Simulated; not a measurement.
# Ni2O8F2, a composed functional: a self-consistent calculation at fixed positions

Program: an electronic-structure code (development build), plane waves with its own PAW datasets. The cell is a known structure type with other elements put in, at an estimated volume. It was generated, and needn't be a real material.

## Input

Lengths are in Å, energies in eV and positions fractional. Keys for the starting density, mixing and convergence are left out.

```yaml
crystal:
  lattice:
    - [2.4200932, 3.68154629, 0.0]
    - [2.4200932, -3.68154629, 0.0]
    - [0.0, 0.0, -5.95094021]
  atoms:
    - { symbol: Ni, position: [0.0, 0.0, 0.0] }
    - { symbol: Ni, position: [0.0, 0.0, 0.5] }
    - { symbol: O, position: [0.25, 0.75, 0.98] }
    - { symbol: O, position: [0.75, 0.25, 0.48] }
    - { symbol: O, position: [0.75, 0.25, 0.02] }
    - { symbol: O, position: [0.25, 0.75, 0.52] }
    - { symbol: F, position: [0.35, 0.65, 0.75] }
    - { symbol: F, position: [0.65, 0.35, 0.25] }
    - { symbol: O, position: [0.722, 0.778, 0.75] }
    - { symbol: O, position: [0.278, 0.222, 0.25] }
    - { symbol: O, position: [0.778, 0.722, 0.25] }
    - { symbol: O, position: [0.222, 0.278, 0.75] }
kpoints:
  mp_grid: { grid: [5, 5, 3], shift: [0.0, 0.0, 0.5] }
magnetization:
  spin_polarized: false
scf:
  occupations: { method: fermi_dirac }
  lower_state_search: "off"
hamiltonian:
  pseudopotentials: { kind: paw }
  xc:
    exchange: { pbe: { weight: 1.0, kappa: 0.983, mu: 0.2733 } }
    correlation: lda
basis:
  ecutwfc: 420
```

## Result

- Free energy: -18030.6790 eV per cell, -1502.5566 eV per atom (its zero depends on the PAW datasets)
- Energy extrapolated to zero smearing: -18030.5314 eV per cell
- Valence electrons: 98
- k-points at the start of the run: 18
- Spin: not polarised

Electrons near each atom are the smooth valence density's integral over a sphere (radii in Å: Ni 1.38, O 0.95, F 0.96). The spheres may overlap, only waves up to 11 Å⁻¹ are summed, and the values aren't ionic charges.

| Atom | Electrons |
|---|---|
| Ni 1 | 18.74 |
| Ni 2 | 18.74 |
| O 3 | 5.52 |
| O 4 | 5.52 |
| O 5 | 5.52 |
| O 6 | 5.52 |
| F 7 | 6.86 |
| F 8 | 6.86 |
| O 9 | 5.64 |
| O 10 | 5.64 |
| O 11 | 5.64 |
| O 12 | 5.64 |

Long-wave Fourier components of the smooth valence density, as its integral over the cell times exp(-iG·r), in electrons:

| h k l | d, Å | Re | Im |
|---|---|---|---|
| 0 1 0 | 4.045 | 23.2 | 0.00 |
| 1 0 0 | 4.045 | 23.2 | 0.00 |
| 1 -1 0 | 3.682 | 24.4 | 0.00 |
| 0 1 1 | 3.345 | -10.8 | 0.00 |
| 0 1 -1 | 3.345 | 10.8 | 0.00 |
| 1 0 1 | 3.345 | 10.8 | 0.00 |
| 1 0 -1 | 3.345 | -10.8 | 0.00 |
| 1 -1 1 | 3.131 | -15.7 | 0.00 |
| 1 -1 -1 | 3.131 | 15.7 | 0.00 |
| 0 0 2 | 2.975 | 16.3 | 0.00 |
| 1 1 0 | 2.420 | 32.2 | 0.00 |
| 0 1 2 | 2.397 | 29.0 | 0.00 |
| 0 1 -2 | 2.397 | 29.0 | 0.00 |
| 1 0 2 | 2.397 | 29.0 | 0.00 |

This state isn't known to be the ground state.
